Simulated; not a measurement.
# Sc2Ge2Au2, PBE: a self-consistent calculation at fixed positions

Program: an electronic-structure code (development build), plane waves with its own PAW datasets. The cell is strained, with displaced atoms. It was generated, and needn't be a real material.

## Input

Lengths are in Å, energies in eV and positions fractional. Keys for the starting density, mixing and convergence are left out.

```yaml
crystal:
  lattice:
    - [2.10246, 3.630305, 0.002692]
    - [-2.121855, 3.641502, -0.001027]
    - [0.005909, 0.001527, 6.703476]
  atoms:
    - { symbol: Sc, position: [0.00147, 0.991259, 0.002437] }
    - { symbol: Sc, position: [0.997129, 0.010258, 0.512191] }
    - { symbol: Ge, position: [0.342486, 0.324545, 0.30668] }
    - { symbol: Ge, position: [0.682257, 0.680832, 0.797427] }
    - { symbol: Au, position: [0.335048, 0.345946, 0.689252] }
    - { symbol: Au, position: [0.648287, 0.688417, 0.179403] }
kpoints:
  mp_grid: { grid: [5, 5, 3], shift: [0.0, 0.5, 0.5] }
magnetization:
  spin_polarized: false
scf:
  occupations: { method: methfessel_paxton, width: 0.0237 }
  lower_state_search: "off"
hamiltonian:
  pseudopotentials: { kind: paw }
  xc: pbe
basis:
  ecutwfc: 420
```

## Result

- Free energy: -39163.9008 eV per cell, -6527.3168 eV per atom (its zero depends on the PAW datasets)
- Energy extrapolated to zero smearing: -39163.9008 eV per cell
- Valence electrons: 88
- k-points at the start of the run: 38
- Spin: not polarised

Electrons near each atom are the smooth valence density's integral over a sphere (radii in Å: Sc 1.40, Ge 1.40, Au 1.40). The spheres may overlap, only waves up to 11 Å⁻¹ are summed, and the values aren't ionic charges.

| Atom | Electrons |
|---|---|
| Sc 1 | 9.72 |
| Sc 2 | 9.72 |
| Ge 3 | 13.34 |
| Ge 4 | 13.41 |
| Au 5 | 18.31 |
| Au 6 | 18.26 |

Long-wave Fourier components of the smooth valence density, as the integral over the cell of the density times exp(-iG·r), in electrons:

| h k l | d, Å | Re | Im |
|---|---|---|---|
| 0 0 1 | 6.704 | 0.29 | 1.24 |
| 0 1 0 | 3.661 | -7.48 | 1.49 |
| 1 0 0 | 3.644 | -10.6 | 0.08 |
| 1 1 0 | 3.636 | -10.4 | 1.88 |
| 0 0 2 | 3.352 | -19.9 | -7.55 |
| 0 1 -1 | 3.215 | -1.74 | 17.1 |
| 0 1 1 | 3.211 | 3.70 | 13.7 |
| 1 0 1 | 3.204 | 2.09 | 16.1 |
| 1 0 -1 | 3.199 | -2.28 | 11.2 |
| 1 1 1 | 3.197 | -5.46 | -13.6 |
| 1 1 -1 | 3.195 | 3.48 | -13.2 |
| 0 1 -2 | 2.474 | 20.5 | -1.57 |
| 0 1 2 | 2.471 | 24.5 | 0.38 |
| 1 0 2 | 2.469 | 24.5 | 1.81 |

This state isn't known to be the ground state.
